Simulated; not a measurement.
# Li8Hg4, r2SCAN with spin-orbit coupling: a self-consistent calculation at fixed positions

Program: an electronic-structure code (development build), plane waves with its own PAW datasets. The cell is a known structure type with other elements put in, at an estimated volume. It was generated, and needn't be a real material.

## Input

Lengths are in Å, energies in eV and positions fractional. Keys for the starting density, mixing and convergence are left out.

```yaml
crystal:
  lattice:
    - [6.214437, 0.0, 0.0]
    - [-3.107218, 5.381863, 0.0]
    - [0.0, 0.0, 10.131673]
  atoms:
    - { symbol: Li, position: [0.167, 0.334, 0.25] }
    - { symbol: Li, position: [0.833, 0.167, 0.75] }
    - { symbol: Li, position: [0.666, 0.833, 0.25] }
    - { symbol: Li, position: [0.833, 0.666, 0.75] }
    - { symbol: Li, position: [0.167, 0.833, 0.25] }
    - { symbol: Li, position: [0.334, 0.167, 0.75] }
    - { symbol: Hg, position: [0.3333, 0.6667, 0.0627] }
    - { symbol: Hg, position: [0.6666, 0.3333, 0.5627] }
    - { symbol: Hg, position: [0.3333, 0.6667, 0.4373] }
    - { symbol: Hg, position: [0.6667, 0.3334, 0.9373] }
    - { symbol: Li, position: [0.0, 0.0, 0.0] }
    - { symbol: Li, position: [0.0, 0.0, 0.5] }
kpoints:
  mp_grid: { grid: [4, 4, 2], shift: [0.0, 0.0, 0.0] }
magnetization:
  noncollinear: true
  spin_orbit: true
scf:
  occupations: { method: gaussian, width: 0.1013 }
hamiltonian:
  pseudopotentials: { kind: paw_fr }
  xc: r2scan
basis:
  ecutwfc: 500
```

## Result

- Free energy: -56851.8278 eV per cell, -4737.6523 eV per atom (its zero depends on the PAW datasets)
- Energy extrapolated to zero smearing: -56851.8125 eV per cell
- Valence electrons: 104
- k-points at the start of the run: 14
- Spin: spinor wavefunctions, with every site's spin moment under 0.01 μB

Electrons near each atom are the smooth valence density's integral over a sphere (radii in Å: Li 1.40, Hg 1.40). The spheres may overlap, only waves up to 11 Å⁻¹ are summed, and the values aren't ionic charges.

| Atom | Electrons |
|---|---|
| Li 1 | 2.59 |
| Li 2 | 2.59 |
| Li 3 | 2.59 |
| Li 4 | 2.59 |
| Li 5 | 2.59 |
| Li 6 | 2.59 |
| Hg 7 | 18.55 |
| Hg 8 | 18.55 |
| Hg 9 | 18.55 |
| Hg 10 | 18.55 |
| Li 11 | 2.35 |
| Li 12 | 2.35 |

Long-wave Fourier components of the smooth valence density, as its integral over the cell times exp(-iG·r), in electrons:

| h k l | d, Å | Re | Im |
|---|---|---|---|
| 0 1 0 | 5.382 | -27.0 | 0.01 |
| 1 0 0 | 5.382 | -27.0 | -0.01 |
| 1 -1 0 | 5.382 | -27.0 | -0.01 |
| 0 0 2 | 5.066 | 37.8 | 0.00 |
| 0 1 1 | 4.753 | 25.8 | 0.00 |
| 0 1 -1 | 4.753 | -25.8 | 0.01 |
| 1 0 1 | 4.753 | -25.8 | 0.00 |
| 1 0 -1 | 4.753 | 25.8 | 0.01 |
| 1 -1 1 | 4.753 | 25.8 | 0.01 |
| 1 -1 -1 | 4.753 | -25.8 | -0.01 |
| 0 1 2 | 3.689 | -18.4 | 0.00 |
| 0 1 -2 | 3.689 | -18.4 | 0.01 |
| 1 0 2 | 3.689 | -18.4 | 0.00 |
| 1 0 -2 | 3.689 | -18.4 | -0.01 |

This state isn't known to be the ground state.
